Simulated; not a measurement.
# Ge2Ti2Y2Si, PBE: a self-consistent calculation at fixed positions

Program: an electronic-structure code (development build), plane waves with its own PAW datasets. The cell is a crystal's, with a point defect. It was generated, and needn't be a real material.

## Input

Lengths are in Å, energies in eV and positions fractional. Keys for the starting density, mixing and convergence are left out.

```yaml
crystal:
  lattice:
    - [-0.015675, 4.158481, -0.110224]
    - [4.314393, -0.015675, -0.037658]
    - [2.220314, 2.279083, -8.143986]
  atoms:
    - { symbol: Ge, position: [0.157432, 0.145379, 0.742022] }
    - { symbol: Ge, position: [0.819838, 0.865473, 0.267053] }
    - { symbol: Ti, position: [0.471976, 0.007804, 0.022855] }
    - { symbol: Ti, position: [0.034796, 0.515171, 0.003092] }
    - { symbol: "Y", position: [0.366097, 0.317844, 0.327284] }
    - { symbol: "Y", position: [0.63619, 0.669844, 0.697114] }
    - { symbol: Si, position: [0.201543, 0.688796, 0.492044] }
kpoints:
  mp_grid: { grid: [5, 4, 3], shift: [0.0, 0.5, 0.5] }
magnetization:
  spin_polarized: false
scf:
  occupations: { method: fermi_dirac }
  lower_state_search: "off"
hamiltonian:
  pseudopotentials: { kind: paw }
  xc: pbe
basis:
  ecutwfc: 420
```

## Result

- Free energy: -21923.0952 eV per cell, -3131.8707 eV per atom (its zero depends on the PAW datasets)
- Energy extrapolated to zero smearing: -21922.9619 eV per cell
- Valence electrons: 78
- k-points at the start of the run: 30
- Spin: not polarised

Electrons near each atom are the smooth valence density's integral over a sphere (radii in Å: Ge 1.40, Ti 1.40, Y 1.40, Si 1.40). The spheres may overlap, only waves up to 11 Å⁻¹ are summed, and the values aren't ionic charges.

| Atom | Electrons |
|---|---|
| Ge 1 | 12.94 |
| Ge 2 | 13.02 |
| Ti 3 | 10.68 |
| Ti 4 | 10.70 |
| Y 5 | 9.17 |
| Y 6 | 9.07 |
| Si 7 | 3.63 |

Long-wave Fourier components of the smooth valence density, as its integral over the cell times exp(-iG·r), in electrons:

| h k l | d, Å | Re | Im |
|---|---|---|---|
| 0 0 1 | 8.061 | 8.86 | -1.31 |
| 0 1 1 | 4.186 | 7.72 | -3.26 |
| 0 1 0 | 4.149 | 7.13 | 1.59 |
| 1 0 1 | 4.075 | 11.6 | 0.83 |
| 0 0 2 | 4.030 | -12.2 | 0.08 |
| 1 0 0 | 3.973 | 2.10 | -4.56 |
| 0 1 2 | 3.394 | -5.15 | -0.16 |
| 1 0 2 | 3.373 | -0.54 | -4.65 |
| 0 1 -1 | 3.335 | -4.63 | 1.41 |
| 1 0 -1 | 3.207 | -7.62 | -3.76 |
| 1 -1 0 | 3.004 | 13.8 | 0.89 |
| 1 1 1 | 2.980 | 14.2 | 1.41 |
| 1 1 2 | 2.842 | -12.8 | 4.57 |
| 1 -1 1 | 2.839 | -16.8 | 1.30 |

This state isn't known to be the ground state.
